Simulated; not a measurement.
# Sc2CrN3, PBE: a self-consistent calculation at fixed positions

Program: an electronic-structure code (development build), plane waves with its own PAW datasets. The cell is a known structure type with other elements put in, at an estimated volume. It was generated, and needn't be a real material.

## Input

Lengths are in Å, energies in eV and positions fractional. Keys for the starting density, mixing and convergence are left out.

```yaml
crystal:
  lattice:
    - [0.0, 3.164016, 0.0]
    - [3.444584, 0.0, 0.0]
    - [1.722292, 1.582008, -5.72274]
  atoms:
    - { symbol: Sc, position: [0.35332, 0.35332, 0.29336] }
    - { symbol: Sc, position: [0.64668, 0.64668, 0.70664] }
    - { symbol: Cr, position: [0.0, 0.0, 0.0] }
    - { symbol: "N", position: [0.0, 0.5, 0.0] }
    - { symbol: "N", position: [0.1638, 0.1638, 0.6724] }
    - { symbol: "N", position: [0.8362, 0.8362, 0.3276] }
kpoints:
  mp_grid: { grid: [6, 6, 3], shift: [0.5, 0.5, 0.0] }
magnetization:
  spin_polarized: false
scf:
  occupations: { method: gaussian, width: 0.0134 }
  lower_state_search: "off"
hamiltonian:
  pseudopotentials: { kind: paw }
  xc: pbe
basis:
  ecutwfc: 420
```

## Result

- Free energy: -8808.2239 eV per cell, -1468.0373 eV per atom (its zero depends on the PAW datasets)
- Energy extrapolated to zero smearing: -8808.2238 eV per cell
- Valence electrons: 51
- k-points at the start of the run: 54
- Spin: not polarised

Electrons near each atom are the smooth valence density's integral over a sphere (radii in Å: Sc 1.40, Cr 1.40, N 1.02). The spheres may overlap, only waves up to 11 Å⁻¹ are summed, and the values aren't ionic charges.

| Atom | Electrons |
|---|---|
| Sc 1 | 9.91 |
| Sc 2 | 9.91 |
| Cr 3 | 15.57 |
| N 4 | 5.31 |
| N 5 | 4.95 |
| N 6 | 4.95 |

Long-wave Fourier components of the smooth valence density, as its integral over the cell times exp(-iG·r), in electrons:

| h k l | d, Å | Re | Im |
|---|---|---|---|
| 0 0 1 | 5.723 | 7.65 | 0.00 |
| 0 1 0 | 3.298 | 1.83 | 0.00 |
| 0 1 1 | 3.298 | 1.83 | 0.00 |
| 1 0 0 | 3.050 | 8.68 | 0.00 |
| 1 0 1 | 3.050 | 8.68 | 0.00 |
| 0 0 2 | 2.861 | -1.63 | 0.00 |
| 0 1 2 | 2.557 | 9.57 | 0.00 |
| 0 1 -1 | 2.557 | 9.57 | 0.00 |
| 1 0 2 | 2.436 | 14.8 | 0.00 |
| 1 0 -1 | 2.436 | 14.8 | 0.00 |
| 1 1 1 | 2.330 | 20.2 | 0.00 |
| 1 -1 0 | 2.330 | 20.2 | 0.00 |
| 0 0 3 | 1.908 | 17.4 | 0.00 |
| 0 1 3 | 1.907 | 6.69 | 0.00 |

This state isn't known to be the ground state.
